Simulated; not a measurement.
# As2Li2O6, Hartree-Fock: a self-consistent calculation at fixed positions

Program: an electronic-structure code (development build), plane waves with its own PAW datasets. The cell is strained, with displaced atoms. It was generated, and needn't be a real material.

## Input

Lengths are in Å, energies in eV and positions fractional. Keys for the starting density, mixing and convergence are left out.

```yaml
crystal:
  lattice:
    - [2.419632, 4.191634, -0.000674]
    - [-2.414164, 4.188477, 0.004504]
    - [-0.006924, -2.791192, 4.761833]
  atoms:
    - { symbol: As, position: [0.365863, 0.359393, 0.980705] }
    - { symbol: As, position: [0.702538, 0.668059, 0.018454] }
    - { symbol: Li, position: [0.183828, 0.113081, 0.407425] }
    - { symbol: Li, position: [0.840894, 0.821443, 0.534454] }
    - { symbol: O, position: [0.328481, 0.537422, 0.76439] }
    - { symbol: O, position: [0.007997, 0.281957, 0.796178] }
    - { symbol: O, position: [0.477073, 0.981854, 0.73126] }
    - { symbol: O, position: [0.64323, 0.489785, 0.19515] }
    - { symbol: O, position: [0.048421, 0.715281, 0.217123] }
    - { symbol: O, position: [0.446636, 0.045497, 0.230436] }
kpoints:
  mp_grid: { grid: [3, 3, 2], shift: [0, 0, 0] }
magnetization:
  spin_polarized: false
scf:
  occupations: { method: gaussian, width: 0.012 }
hamiltonian:
  pseudopotentials: { kind: paw }
  xc: hf
basis:
  ecutwfc: 420
```

## Result

The hybrid ran on the mesh above. Its free energy and density were then corrected to a 5×5×4 mesh, by adding the change that a PBE run showed between the two meshes.

- Free energy: -13391.8156 eV per cell, -1339.1816 eV per atom (its zero depends on the PAW datasets)
- Valence electrons: 72
- k-points at the start of the run: 10
- Spin: not polarised

Electrons near each atom are the smooth valence density's integral over a sphere (radii in Å: As 1.40, Li 1.40, O 0.95). The spheres may overlap, only waves up to 11 Å⁻¹ are summed, and the values aren't ionic charges.

| Atom | Electrons |
|---|---|
| As 1 | 17.58 |
| As 2 | 16.24 |
| Li 3 | 3.95 |
| Li 4 | 3.15 |
| O 5 | 6.02 |
| O 6 | 5.91 |
| O 7 | 5.92 |
| O 8 | 6.26 |
| O 9 | 6.04 |
| O 10 | 5.86 |

Long-wave Fourier components of the smooth valence density, as the integral over the cell of the density times exp(-iG·r), in electrons:

| h k l | d, Å | Re | Im |
|---|---|---|---|
| 0 0 1 | 4.763 | 24.7 | -0.41 |
| 1 1 -1 | 4.020 | -6.34 | 2.10 |
| 1 0 0 | 4.019 | -14.5 | -2.73 |
| 0 1 0 | 4.019 | -12.2 | 1.60 |
| 1 0 -1 | 3.616 | -17.4 | 2.78 |
| 1 1 0 | 3.616 | -14.7 | 1.23 |
| 0 1 -1 | 3.607 | -23.8 | 0.57 |
| 0 1 1 | 2.720 | -8.35 | -0.94 |
| 1 1 -2 | 2.717 | -4.21 | 2.05 |
| 1 0 1 | 2.716 | -3.41 | 1.86 |
| 2 1 -1 | 2.420 | 3.33 | -6.14 |
| 1 2 -1 | 2.417 | 10.3 | -4.38 |
| 1 -1 0 | 2.417 | 13.4 | -4.50 |
| 0 0 2 | 2.381 | -2.41 | -2.05 |

This state isn't known to be the ground state.
